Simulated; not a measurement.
# PbSb2Te5, PBEsol: a self-consistent calculation at fixed positions

Program: an electronic-structure code (development build), plane waves with its own PAW datasets. The cell is a crystal's, with a point defect. It was generated, and needn't be a real material.

## Input

Lengths are in Å, energies in eV and positions fractional. Keys for the starting density, mixing and convergence are left out.

```yaml
crystal:
  lattice:
    - [3.379484, 5.858715, -0.146508]
    - [-3.433866, 5.890113, -0.057623]
    - [-0.090177, -0.119569, 6.997289]
  atoms:
    - { symbol: Pb, position: [0.018148, 0.004475, 0.99203] }
    - { symbol: Sb, position: [0.349102, 0.314825, 0.487558] }
    - { symbol: Sb, position: [0.685496, 0.617575, 0.489091] }
    - { symbol: Te, position: [0.366982, 0.61858, 0.269411] }
    - { symbol: Te, position: [0.590324, 0.016111, 0.239451] }
    - { symbol: Te, position: [0.030306, 0.622254, 0.692688] }
    - { symbol: Te, position: [0.613099, 0.368652, 0.713596] }
    - { symbol: Te, position: [0.428683, 0.972382, 0.699829] }
kpoints:
  mp_grid: { grid: [3, 3, 3], shift: [0.0, 0.0, 0.5] }
magnetization:
  spin_polarized: false
scf:
  occupations: { method: fermi_dirac, width: 0.0409 }
  lower_state_search: "off"
hamiltonian:
  pseudopotentials: { kind: paw }
  xc: pbesol
basis:
  ecutwfc: 420
```

## Result

- Free energy: -59073.4476 eV per cell, -7384.1810 eV per atom (its zero depends on the PAW datasets)
- Energy extrapolated to zero smearing: -59073.4377 eV per cell
- Valence electrons: 124
- k-points at the start of the run: 14
- Spin: not polarised

Electrons near each atom are the smooth valence density's integral over a sphere (radii in Å: Pb 1.40, Sb 1.40, Te 1.40). The spheres may overlap, only waves up to 11 Å⁻¹ are summed, and the values aren't ionic charges.

| Atom | Electrons |
|---|---|
| Pb 1 | 11.84 |
| Sb 2 | 13.58 |
| Sb 3 | 13.40 |
| Te 4 | 14.29 |
| Te 5 | 14.17 |
| Te 6 | 14.22 |
| Te 7 | 14.37 |
| Te 8 | 14.26 |

Long-wave Fourier components of the smooth valence density, as its integral over the cell times exp(-iG·r), in electrons:

| h k l | d, Å | Re | Im |
|---|---|---|---|
| 0 0 1 | 6.992 | -27.8 | 11.0 |
| 0 1 0 | 5.918 | -4.93 | 6.34 |
| 1 1 0 | 5.872 | -1.76 | 11.8 |
| 1 0 0 | 5.867 | -30.8 | -2.33 |
| 1 0 -1 | 4.585 | 25.9 | -12.0 |
| 1 1 -1 | 4.575 | 15.5 | 3.87 |
| 0 1 1 | 4.529 | 31.8 | -7.00 |
| 0 1 -1 | 4.505 | 20.6 | 6.39 |
| 1 1 1 | 4.422 | 24.9 | -7.17 |
| 1 0 1 | 4.409 | 19.6 | 11.3 |
| 0 0 2 | 3.496 | -18.6 | -13.0 |
| 1 2 0 | 3.409 | -4.25 | -7.96 |
| 1 -1 0 | 3.406 | -1.10 | -10.7 |
| 2 1 0 | 3.379 | 16.6 | 4.05 |

This state isn't known to be the ground state.
